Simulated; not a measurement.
# Ge3Yb3Ag3, PBE +U: a self-consistent calculation at fixed positions

Program: an electronic-structure code (development build), plane waves with its own PAW datasets. The cell matches entry 8103393 of the Crystallography Open Database, at 1.025 times its volume per atom.

## Input

Lengths are in Å, energies in eV and positions fractional. Keys for the starting density, mixing and convergence are left out.

```yaml
crystal:
  lattice:
    - [7.11095431, 0.0, 0.0]
    - [-3.55547715, 6.15826954, 0.0]
    - [0.0, 0.0, 4.17306259]
  atoms:
    - { symbol: Ge, position: [0.0, 0.0, 0.0] }
    - { symbol: Yb, position: [0.58159, 0.0, 0.0] }
    - { symbol: Yb, position: [0.41841, 0.41841, 0.0] }
    - { symbol: Yb, position: [0.0, 0.58159, 0.0] }
    - { symbol: Ge, position: [0.3333, 0.6667, 0.5] }
    - { symbol: Ge, position: [0.6667, 0.3333, 0.5] }
    - { symbol: Ag, position: [0.25011, 0.0, 0.5] }
    - { symbol: Ag, position: [0.74989, 0.74989, 0.5] }
    - { symbol: Ag, position: [0.0, 0.25011, 0.5] }
kpoints:
  mp_grid: { grid: [3, 3, 4], shift: [0.0, 0.0, 0.0] }
magnetization:
  spin_polarized: true
scf:
  occupations: { method: fermi_dirac }
hamiltonian:
  pseudopotentials: { kind: paw }
  xc: pbe
  hubbard:
    projectors: all-electron-ortho-atomic
    sites: [{ species: Yb, l: f, u_eff: 5.74 }]
basis:
  ecutwfc: 420
```

## Result

- Free energy: -77044.3582 eV per cell, -8560.4842 eV per atom (its zero depends on the PAW datasets)
- Energy extrapolated to zero smearing: -77044.2708 eV per cell
- Valence electrons: 171
- k-points at the start of the run: 19 (the crystal's symmetry wasn't imposed)
- Spin: collinear, with every site's spin moment under 0.01 μB

Electrons near each atom are the smooth valence density's integral over a sphere (radii in Å: Ge 1.40, Yb 1.40, Ag 1.40). The spheres may overlap, only waves up to 11 Å⁻¹ are summed, and the values aren't ionic charges.

| Atom | Electrons |
|---|---|
| Ge 1 | 12.93 |
| Yb 2 | 22.17 |
| Yb 3 | 22.17 |
| Yb 4 | 22.17 |
| Ge 5 | 13.02 |
| Ge 6 | 13.02 |
| Ag 7 | 18.16 |
| Ag 8 | 18.16 |
| Ag 9 | 18.16 |

Long-wave Fourier components of the smooth valence density, as its integral over the cell times exp(-iG·r), in electrons:

| h k l | d, Å | Re | Im |
|---|---|---|---|
| 0 1 0 | 6.158 | 1.00 | 0.00 |
| 1 0 0 | 6.158 | 1.00 | 0.00 |
| 1 -1 0 | 6.158 | 0.98 | 0.00 |
| 0 0 1 | 4.173 | 1.03 | 0.00 |
| 1 1 0 | 3.555 | -4.33 | 5.03 |
| 1 -2 0 | 3.555 | -4.33 | 5.03 |
| 2 -1 0 | 3.555 | -4.33 | -5.03 |
| 0 1 1 | 3.455 | -6.16 | 0.00 |
| 0 1 -1 | 3.455 | -6.16 | 0.00 |
| 1 0 1 | 3.455 | -6.16 | 0.00 |
| 1 0 -1 | 3.455 | -6.16 | 0.00 |
| 1 -1 1 | 3.455 | -6.15 | 0.00 |
| 1 -1 -1 | 3.455 | -6.15 | 0.00 |
| 0 2 0 | 3.079 | 21.2 | 0.00 |

This state isn't known to be the ground state.
